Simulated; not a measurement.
# Zn2Al4Se8, PBE: a self-consistent calculation at fixed positions

Program: an electronic-structure code (development build), plane waves with its own PAW datasets. The cell is a slab in vacuum. It was generated, and needn't be a real material.

## Input

Lengths are in Å, energies in eV and positions fractional. Keys for the starting density, mixing and convergence are left out.

```yaml
crystal:
  lattice:
    - [5.694201, 0.0, 0.0]
    - [-0.263843, 11.29467, 0.0]
    - [0.0, 0.0, 15.27447]
  atoms:
    - { symbol: Zn, position: [0.388312, 0.624319, 0.140572] }
    - { symbol: Zn, position: [0.897101, 0.121915, 0.322997] }
    - { symbol: Al, position: [0.90838, 0.856271, 0.141268] }
    - { symbol: Al, position: [0.381272, 0.361579, 0.315107] }
    - { symbol: Se, position: [0.154426, 0.240065, 0.052882] }
    - { symbol: Se, position: [0.64826, 0.742528, 0.233212] }
    - { symbol: Se, position: [0.631852, 0.000956, 0.049167] }
    - { symbol: Se, position: [0.125961, 0.473096, 0.221501] }
    - { symbol: Se, position: [0.114756, 0.751963, 0.037131] }
    - { symbol: Se, position: [0.604729, 0.237509, 0.216798] }
    - { symbol: Se, position: [0.656912, 0.491039, 0.043626] }
    - { symbol: Se, position: [0.133803, 0.983609, 0.227296] }
    - { symbol: Al, position: [0.397763, 0.118944, 0.143486] }
    - { symbol: Al, position: [0.876686, 0.607022, 0.309987] }
kpoints:
  mp_grid: { grid: [3, 2, 1], shift: [0.5, 0.0, 0.0] }
magnetization:
  spin_polarized: false
scf:
  occupations: { method: fermi_dirac }
  lower_state_search: "off"
hamiltonian:
  pseudopotentials: { kind: paw }
  xc: pbe
basis:
  ecutwfc: 420
```

## Result

- Free energy: -52539.9135 eV per cell, -3752.8510 eV per atom (its zero depends on the PAW datasets)
- Energy extrapolated to zero smearing: -52539.7015 eV per cell
- Valence electrons: 164
- k-points at the start of the run: 4
- Spin: not polarised

Electrons near each atom are the smooth valence density's integral over a sphere (radii in Å: Zn 1.40, Al 1.40, Se 1.40). The spheres may overlap, only waves up to 11 Å⁻¹ are summed, and the values aren't ionic charges.

| Atom | Electrons |
|---|---|
| Zn 1 | 11.12 |
| Zn 2 | 10.86 |
| Al 3 | 2.26 |
| Al 4 | 1.85 |
| Se 5 | 14.72 |
| Se 6 | 15.16 |
| Se 7 | 14.86 |
| Se 8 | 15.00 |
| Se 9 | 14.87 |
| Se 10 | 15.19 |
| Se 11 | 14.59 |
| Se 12 | 15.12 |
| Al 13 | 2.59 |
| Al 14 | 1.86 |

Long-wave Fourier components of the smooth valence density, as its integral over the cell times exp(-iG·r), in electrons:

| h k l | d, Å | Re | Im |
|---|---|---|---|
| 0 0 1 | 15.274 | 74.1 | -109 |
| 0 1 0 | 11.295 | 1.74 | -1.91 |
| 0 1 1 | 9.082 | -8.11 | 4.59 |
| 0 1 -1 | 9.082 | -1.34 | 8.71 |
| 0 0 2 | 7.637 | -19.5 | -54.4 |
| 0 1 2 | 6.327 | 5.31 | 12.1 |
| 0 1 -2 | 6.327 | -10.1 | -4.34 |
| 1 0 0 | 5.693 | 1.26 | 0.02 |
| 0 2 0 | 5.647 | -0.49 | -17.0 |
| 1 0 1 | 5.334 | -7.24 | -7.28 |
| 1 0 -1 | 5.334 | -7.59 | -5.09 |
| 0 2 1 | 5.297 | -13.9 | -1.27 |
| 0 2 -1 | 5.297 | 13.2 | -1.74 |
| 1 -1 0 | 5.132 | 7.93 | 8.94 |

This state isn't known to be the ground state.
